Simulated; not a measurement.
# O4CdV, BLYP +U: a self-consistent calculation at fixed positions

Program: an electronic-structure code (development build), plane waves with its own PAW datasets. The cell is a known structure type with other elements put in, then strained and with its atoms displaced. It was generated, and needn't be a real material.

## Input

Lengths are in Å, energies in eV and positions fractional. Keys for the starting density, mixing and convergence are left out.

```yaml
crystal:
  lattice:
    - [3.339009, 3.271596, -0.040661]
    - [3.372214, -3.305645, -0.01219]
    - [0.026444, 0.014607, -3.289318]
  atoms:
    - { symbol: O, position: [0.163729, 0.142795, 0.4939] }
    - { symbol: O, position: [0.821767, 0.837849, 0.506294] }
    - { symbol: Cd, position: [0.48658, 0.497076, 0.504795] }
    - { symbol: O, position: [0.289789, 0.721099, 0.005997] }
    - { symbol: O, position: [0.739042, 0.273177, 0.000424] }
    - { symbol: V, position: [0.002357, 0.997751, 0.992224], spin: 2.0 }
kpoints:
  mp_grid: { grid: [4, 4, 6], shift: [0.0, 0.0, 0.5] }
magnetization:
  spin_polarized: true
scf:
  occupations: { method: gaussian, width: 0.0284 }
hamiltonian:
  pseudopotentials: { kind: paw }
  xc: blyp
  hubbard:
    projectors: all-electron-ortho-atomic
    sites: [{ species: V, l: d, u_eff: 3.67 }, { species: O, l: p, u_eff: 0.0 }]
    v: [{ species: [V, O], l: [d, p], v: 0.41, r_cut: 2.127 }]
basis:
  ecutwfc: 420
```

## Result

- Free energy: -13461.8719 eV per cell, -2243.6453 eV per atom (its zero depends on the PAW datasets)
- Energy extrapolated to zero smearing: -13461.8715 eV per cell
- Valence electrons: 57
- k-points at the start of the run: 48
- Spin: collinear
- Total spin moment of the cell: about -0.9 μB

Electrons near each atom are the smooth valence density's integral over a sphere (radii in Å: O 0.95, Cd 1.40, V 1.40). The spheres may overlap, only waves up to 11 Å⁻¹ are summed, and the values aren't ionic charges. The spin moments are the program's own, from other spheres that don't overlap.

| Atom | Electrons | Spin moment, μB |
|---|---|---|
| O 1 | 5.65 | -0.23 |
| O 2 | 5.60 | -0.30 |
| Cd 3 | 18.81 | -0.07 |
| O 4 | 5.65 | -0.23 |
| O 5 | 5.64 | -0.18 |
| V 6 | 13.40 | 0.14 |

Long-wave Fourier components of the smooth valence density, as its integral over the cell times exp(-iG·r), in electrons:

| h k l | d, Å | Re | Im |
|---|---|---|---|
| 0 1 0 | 4.721 | -1.90 | 0.21 |
| 1 0 0 | 4.673 | -2.85 | -1.15 |
| 1 1 0 | 3.355 | 28.3 | 0.32 |
| 0 0 1 | 3.289 | -5.65 | 0.67 |
| 1 -1 0 | 3.288 | 23.0 | 1.54 |
| 1 0 1 | 2.712 | 14.3 | 0.92 |
| 0 1 1 | 2.705 | 13.7 | 0.06 |
| 0 1 -1 | 2.692 | 13.9 | 0.03 |
| 1 0 -1 | 2.668 | 14.9 | 0.86 |
| 1 1 1 | 2.368 | 5.99 | -0.84 |
| 0 2 0 | 2.361 | 8.46 | 0.03 |
| 2 0 0 | 2.337 | 6.83 | 2.54 |
| 1 -1 1 | 2.336 | -18.5 | 0.76 |
| 1 1 -1 | 2.330 | 6.47 | -1.79 |

This state isn't known to be the ground state.
